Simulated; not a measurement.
# BaScS2, r2SCAN: a self-consistent calculation at fixed positions

Program: an electronic-structure code (development build), plane waves with its own PAW datasets. The cell is a known structure type with other elements put in, then strained and with its atoms displaced. It was generated, and needn't be a real material.

## Input

Lengths are in Å, energies in eV and positions fractional. Keys for the starting density, mixing and convergence are left out.

```yaml
crystal:
  lattice:
    - [3.737532, -0.008868, 0.017078]
    - [-1.876446, 3.433067, 0.029673]
    - [0.037566, -2.201924, 7.500485]
  atoms:
    - { symbol: Ba, position: [0.002522, 0.963467, 0.006481] }
    - { symbol: Sc, position: [0.457262, 0.995014, 0.502204] }
    - { symbol: S, position: [0.242381, 0.472957, 0.715739] }
    - { symbol: S, position: [0.780971, 0.576297, 0.294048] }
kpoints:
  mp_grid: { grid: [6, 5, 3], shift: [0.0, 0.0, 0.0] }
magnetization:
  spin_polarized: false
scf:
  occupations: { method: fermi_dirac, width: 0.0151 }
  lower_state_search: "off"
hamiltonian:
  pseudopotentials: { kind: paw }
  xc: r2scan
basis:
  ecutwfc: 500
```

## Result

- Free energy: -9924.9053 eV per cell, -2481.2263 eV per atom (its zero depends on the PAW datasets)
- Energy extrapolated to zero smearing: -9924.9040 eV per cell
- Valence electrons: 33
- k-points at the start of the run: 46
- Spin: not polarised

Electrons near each atom are the smooth valence density's integral over a sphere (radii in Å: Ba 1.40, Sc 1.40, S 1.32). The spheres may overlap, only waves up to 11 Å⁻¹ are summed, and the values aren't ionic charges.

| Atom | Electrons |
|---|---|
| Ba 1 | 7.45 |
| Sc 2 | 9.38 |
| S 3 | 5.41 |
| S 4 | 5.44 |

Long-wave Fourier components of the smooth valence density, as its integral over the cell times exp(-iG·r), in electrons:

| h k l | d, Å | Re | Im |
|---|---|---|---|
| 0 0 1 | 7.524 | -4.26 | -0.11 |
| 0 0 2 | 3.762 | 5.62 | -0.19 |
| 0 1 -1 | 3.378 | -3.35 | 0.86 |
| 0 1 0 | 3.301 | 4.80 | 2.06 |
| 1 -1 0 | 3.255 | -1.41 | -2.44 |
| 1 0 0 | 3.250 | -1.75 | -1.91 |
| 1 -1 1 | 3.154 | 4.12 | 0.11 |
| 1 0 -1 | 3.130 | 4.20 | 2.17 |
| 0 1 -2 | 2.901 | 14.1 | 0.87 |
| 1 0 1 | 2.856 | 13.4 | 0.86 |
| 1 -1 -1 | 2.845 | 13.2 | 1.36 |
| 0 1 1 | 2.760 | -0.56 | -0.03 |
| 1 -1 2 | 2.654 | -1.84 | -2.01 |
| 1 0 -2 | 2.628 | -1.32 | -1.52 |

This state isn't known to be the ground state.
